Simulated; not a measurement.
# I5B2Sr2N, r2SCAN: a self-consistent calculation at fixed positions

Program: an electronic-structure code (development build), plane waves with its own PAW datasets. The cell is a stack of two films. It was generated, and needn't be a real material.

## Input

Lengths are in Å, energies in eV and positions fractional. Keys for the starting density, mixing and convergence are left out.

```yaml
crystal:
  lattice:
    - [8.17416, 0.003335, -0.029123]
    - [-0.487003, -4.105805, -0.00528]
    - [-0.031358, 0.015063, 8.852807]
  atoms:
    - { symbol: I, position: [0.621285, 0.309496, 0.417869] }
    - { symbol: I, position: [0.225503, 0.833661, 0.120742] }
    - { symbol: B, position: [0.435179, 0.81914, 0.432626] }
    - { symbol: B, position: [0.425526, 0.346024, 0.149847] }
    - { symbol: I, position: [0.139081, 0.275208, 0.423046] }
    - { symbol: I, position: [0.720562, 0.832305, 0.149081] }
    - { symbol: I, position: [0.815, 0.453833, 0.837097] }
    - { symbol: Sr, position: [0.458589, 0.825924, 0.908119] }
    - { symbol: Sr, position: [0.125311, 0.138833, 0.757243] }
    - { symbol: "N", position: [0.338411, 0.729534, 0.669028] }
kpoints:
  mp_grid: { grid: [3, 5, 2], shift: [0.0, 0.0, 0.5] }
magnetization:
  spin_polarized: false
scf:
  occupations: { method: fermi_dirac }
  lower_state_search: "off"
hamiltonian:
  pseudopotentials: { kind: paw }
  xc: r2scan
basis:
  ecutwfc: 500
```

## Result

- Free energy: -45442.9964 eV per cell, -4544.2996 eV per atom (its zero depends on the PAW datasets)
- Energy extrapolated to zero smearing: -45442.8763 eV per cell
- Valence electrons: 116
- k-points at the start of the run: 15
- Spin: not polarised

Electrons near each atom are the smooth valence density's integral over a sphere (radii in Å: I 1.40, B 1.15, Sr 1.40, N 1.02). The spheres may overlap, only waves up to 11 Å⁻¹ are summed, and the values aren't ionic charges.

| Atom | Electrons |
|---|---|
| I 1 | 14.99 |
| I 2 | 15.18 |
| B 3 | 2.05 |
| B 4 | 2.11 |
| I 5 | 15.10 |
| I 6 | 15.13 |
| I 7 | 15.16 |
| Sr 8 | 8.26 |
| Sr 9 | 8.04 |
| N 10 | 4.48 |

Long-wave Fourier components of the smooth valence density, as its integral over the cell times exp(-iG·r), in electrons:

| h k l | d, Å | Re | Im |
|---|---|---|---|
| 0 0 1 | 8.853 | 5.84 | -10.7 |
| 1 0 0 | 8.117 | -5.05 | -1.54 |
| 1 0 -1 | 6.005 | 0.93 | -1.51 |
| 1 0 1 | 5.960 | -1.54 | 14.8 |
| 0 0 2 | 4.426 | -0.53 | 10.4 |
| 0 1 0 | 4.106 | -0.10 | -0.69 |
| 2 0 0 | 4.058 | -27.9 | -20.4 |
| 1 0 -2 | 3.898 | 3.92 | -6.29 |
| 1 0 2 | 3.874 | -18.8 | -4.29 |
| 1 -1 0 | 3.852 | -5.70 | -3.20 |
| 0 1 -1 | 3.729 | 3.76 | 42.4 |
| 0 1 1 | 3.720 | 13.8 | 21.5 |
| 2 0 -1 | 3.700 | 9.07 | 9.93 |
| 2 0 1 | 3.679 | -34.9 | 30.1 |

This state isn't known to be the ground state.
